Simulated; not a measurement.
# Ta2O6Ag2N, a composed functional: a self-consistent calculation at fixed positions

Program: an electronic-structure code (development build), plane waves with its own PAW datasets. The cell is a crystal's, with a point defect. It was generated, and needn't be a real material.

## Input

Lengths are in Å, energies in eV and positions fractional. Keys for the starting density, mixing and convergence are left out.

```yaml
crystal:
  lattice:
    - [5.907806, -0.266542, 0.004414]
    - [-3.184735, 5.218493, -0.039093]
    - [0.157539, -3.42537, 4.610052]
  atoms:
    - { symbol: Ta, position: [0.005486, 0.017337, 0.997571] }
    - { symbol: Ta, position: [0.491375, 0.996155, 0.49332] }
    - { symbol: O, position: [0.830952, 0.529943, 0.757023] }
    - { symbol: O, position: [0.232462, 0.033784, 0.75402] }
    - { symbol: O, position: [0.707251, 0.935218, 0.744514] }
    - { symbol: O, position: [0.72886, 0.925705, 0.253302] }
    - { symbol: O, position: [0.184547, 0.486214, 0.246359] }
    - { symbol: O, position: [0.291565, 0.052131, 0.259035] }
    - { symbol: Ag, position: [0.258422, 0.488367, 0.744422] }
    - { symbol: Ag, position: [0.751036, 0.491619, 0.247408] }
    - { symbol: "N", position: [0.394042, 0.489636, 0.061528] }
kpoints:
  mp_grid: { grid: [4, 5, 4], shift: [0.5, 0.5, 0.5] }
magnetization:
  spin_polarized: false
scf:
  occupations: { method: fermi_dirac }
  lower_state_search: "off"
hamiltonian:
  pseudopotentials: { kind: paw }
  xc: { exchange: { rpw86: 0.53, rpbe: 0.47 }, correlation: pbe }
basis:
  ecutwfc: 420
```

## Result

- Free energy: -39001.8018 eV per cell, -3545.6183 eV per atom (its zero depends on the PAW datasets)
- Energy extrapolated to zero smearing: -39001.7604 eV per cell
- Valence electrons: 105
- k-points at the start of the run: 40
- Spin: not polarised

Electrons near each atom are the smooth valence density's integral over a sphere (radii in Å: Ta 1.40, O 0.95, Ag 1.40, N 1.02). The spheres may overlap, only waves up to 11 Å⁻¹ are summed, and the values aren't ionic charges.

| Atom | Electrons |
|---|---|
| Ta 1 | 11.70 |
| Ta 2 | 11.18 |
| O 3 | 5.64 |
| O 4 | 5.77 |
| O 5 | 5.65 |
| O 6 | 5.70 |
| O 7 | 5.80 |
| O 8 | 5.63 |
| Ag 9 | 18.06 |
| Ag 10 | 17.83 |
| N 11 | 4.82 |

Long-wave Fourier components of the smooth valence density, as its integral over the cell times exp(-iG·r), in electrons:

| h k l | d, Å | Re | Im |
|---|---|---|---|
| 1 -1 0 | 4.936 | 5.78 | 2.48 |
| 0 1 -1 | 4.780 | -2.83 | -3.06 |
| 1 0 0 | 4.609 | -2.15 | -3.47 |
| 0 0 1 | 4.585 | 3.48 | -1.63 |
| 1 -1 1 | 4.218 | -0.25 | 4.40 |
| 0 1 0 | 4.052 | -7.96 | -0.72 |
| 1 0 -1 | 4.006 | -5.92 | -3.84 |
| 1 -2 1 | 3.053 | 25.0 | -2.88 |
| 2 -1 0 | 2.945 | 25.3 | -6.33 |
| 1 -1 -1 | 2.875 | 30.3 | -0.45 |
| 0 1 -2 | 2.866 | 26.7 | -5.44 |
| 1 1 -1 | 2.823 | 29.6 | 1.15 |
| 1 0 1 | 2.807 | 25.9 | 0.91 |
| 2 -2 1 | 2.608 | -0.85 | 2.43 |

This state isn't known to be the ground state.
